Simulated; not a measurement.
# C2RbN2S2, r2SCAN: a self-consistent calculation at fixed positions

Program: an electronic-structure code (development build), plane waves with its own PAW datasets. The cell is a known structure type with other elements put in, at an estimated volume. It was generated, and needn't be a real material.

## Input

Lengths are in Å, energies in eV and positions fractional. Keys for the starting density, mixing and convergence are left out.

```yaml
crystal:
  lattice:
    - [0.0, 4.302343, 0.0]
    - [5.789323, -2.151171, 0.0]
    - [0.630311, 0.0, -6.820416]
  atoms:
    - { symbol: C, position: [0.2597, 0.5194, 0.7739] }
    - { symbol: C, position: [0.7403, 0.4806, 0.2261] }
    - { symbol: Rb, position: [0.0, 0.0, 0.0] }
    - { symbol: "N", position: [0.358, 0.716, 0.8362] }
    - { symbol: "N", position: [0.642, 0.284, 0.1638] }
    - { symbol: S, position: [0.1269, 0.2538, 0.6778] }
    - { symbol: S, position: [0.8731, 0.7462, 0.3222] }
kpoints:
  mp_grid: { grid: [5, 3, 3], shift: [0.5, 0.0, 0.5] }
magnetization:
  spin_polarized: false
scf:
  occupations: { method: gaussian, width: 0.0143 }
  lower_state_search: "off"
hamiltonian:
  pseudopotentials: { kind: paw }
  xc: r2scan
basis:
  ecutwfc: 500
```

## Result

- Free energy: -6359.4876 eV per cell, -908.4982 eV per atom (its zero depends on the PAW datasets)
- Energy extrapolated to zero smearing: -6359.4865 eV per cell
- Valence electrons: 39
- k-points at the start of the run: 23
- Spin: not polarised

Electrons near each atom are the smooth valence density's integral over a sphere (radii in Å: C 1.06, Rb 1.40, N 1.02, S 1.32). The spheres may overlap, only waves up to 11 Å⁻¹ are summed, and the values aren't ionic charges.

| Atom | Electrons |
|---|---|
| C 1 | 4.42 |
| C 2 | 4.42 |
| Rb 3 | 7.62 |
| N 4 | 5.07 |
| N 5 | 5.07 |
| S 6 | 5.45 |
| S 7 | 5.45 |

Long-wave Fourier components of the smooth valence density, as its integral over the cell times exp(-iG·r), in electrons:

| h k l | d, Å | Re | Im |
|---|---|---|---|
| 0 0 1 | 6.820 | 8.87 | 0.00 |
| 0 1 0 | 5.765 | -1.82 | 0.00 |
| 0 1 1 | 4.617 | 4.18 | 0.00 |
| 0 1 -1 | 4.216 | 4.74 | 0.00 |
| 1 -1 0 | 4.031 | 5.22 | 0.00 |
| 1 0 0 | 4.031 | 5.22 | 0.00 |
| 1 0 1 | 3.520 | 14.7 | 0.00 |
| 1 -1 -1 | 3.520 | 14.7 | 0.00 |
| 1 0 -1 | 3.422 | -13.2 | 0.00 |
| 1 -1 1 | 3.422 | -13.2 | 0.00 |
| 0 0 2 | 3.410 | -7.25 | 0.00 |
| 0 1 2 | 3.061 | -1.14 | 0.00 |
| 0 2 0 | 2.882 | -3.00 | 0.00 |
| 1 1 0 | 2.866 | 6.95 | 0.00 |

This state isn't known to be the ground state.
